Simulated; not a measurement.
# Nb2S2, PBEsol +U: a self-consistent calculation at fixed positions

Program: an electronic-structure code (development build), plane waves with its own PAW datasets. The cell is strained, with displaced atoms. It was generated, and needn't be a real material.

## Input

Lengths are in Å, energies in eV and positions fractional. Keys for the starting density, mixing and convergence are left out.

```yaml
crystal:
  lattice:
    - [1.674398, 2.889052, 0.002537]
    - [-1.650631, 2.87533, -0.01391]
    - [0.032002, -0.012777, 6.535954]
  atoms:
    - { symbol: Nb, position: [0.99535, 0.96748, 0.007646] }
    - { symbol: Nb, position: [0.000976, 0.02237, 0.507584] }
    - { symbol: S, position: [0.321183, 0.328671, 0.246747] }
    - { symbol: S, position: [0.647369, 0.668195, 0.74953] }
kpoints:
  mp_grid: { grid: [6, 6, 3], shift: [0.0, 0.0, 0.0] }
magnetization:
  spin_polarized: true
scf:
  occupations: { method: fermi_dirac, width: 0.0191 }
hamiltonian:
  pseudopotentials: { kind: paw }
  xc: pbesol
  hubbard:
    projectors: all-electron-ortho-atomic
    sites: [{ species: Nb, l: d, u_eff: 3.85 }]
    double_counting: amf
basis:
  ecutwfc: 420
```

## Result

- Free energy: -10765.2425 eV per cell, -2691.3106 eV per atom (its zero depends on the PAW datasets)
- Energy extrapolated to zero smearing: -10765.2409 eV per cell
- Valence electrons: 38
- k-points at the start of the run: 56
- Spin: collinear, with every site's spin moment under 0.01 μB

Electrons near each atom are the smooth valence density's integral over a sphere (radii in Å: Nb 1.40, S 1.32). The spheres may overlap, only waves up to 11 Å⁻¹ are summed, and the values aren't ionic charges.

| Atom | Electrons |
|---|---|
| Nb 1 | 11.56 |
| Nb 2 | 11.54 |
| S 3 | 5.74 |
| S 4 | 5.74 |

Long-wave Fourier components of the smooth valence density, as the integral over the cell of the density times exp(-iG·r), in electrons:

| h k l | d, Å | Re | Im |
|---|---|---|---|
| 0 0 1 | 6.536 | 0.09 | 0.00 |
| 0 0 2 | 3.268 | 8.87 | -1.61 |
| 1 0 0 | 2.890 | 10.4 | -0.11 |
| 1 1 0 | 2.882 | 10.3 | 0.28 |
| 0 1 0 | 2.870 | 10.3 | 0.38 |
| 1 0 1 | 2.650 | -3.41 | -0.20 |
| 1 1 -1 | 2.641 | -3.66 | 1.89 |
| 0 1 -1 | 2.638 | 3.30 | 1.99 |
| 1 0 -1 | 2.637 | 3.34 | 0.50 |
| 1 1 1 | 2.633 | 3.40 | 2.65 |
| 0 1 1 | 2.618 | -3.39 | 1.91 |
| 0 0 3 | 2.179 | -0.07 | -0.01 |
| 1 0 2 | 2.172 | 9.74 | -0.59 |
| 0 1 -2 | 2.168 | 9.55 | 1.04 |

This state isn't known to be the ground state.
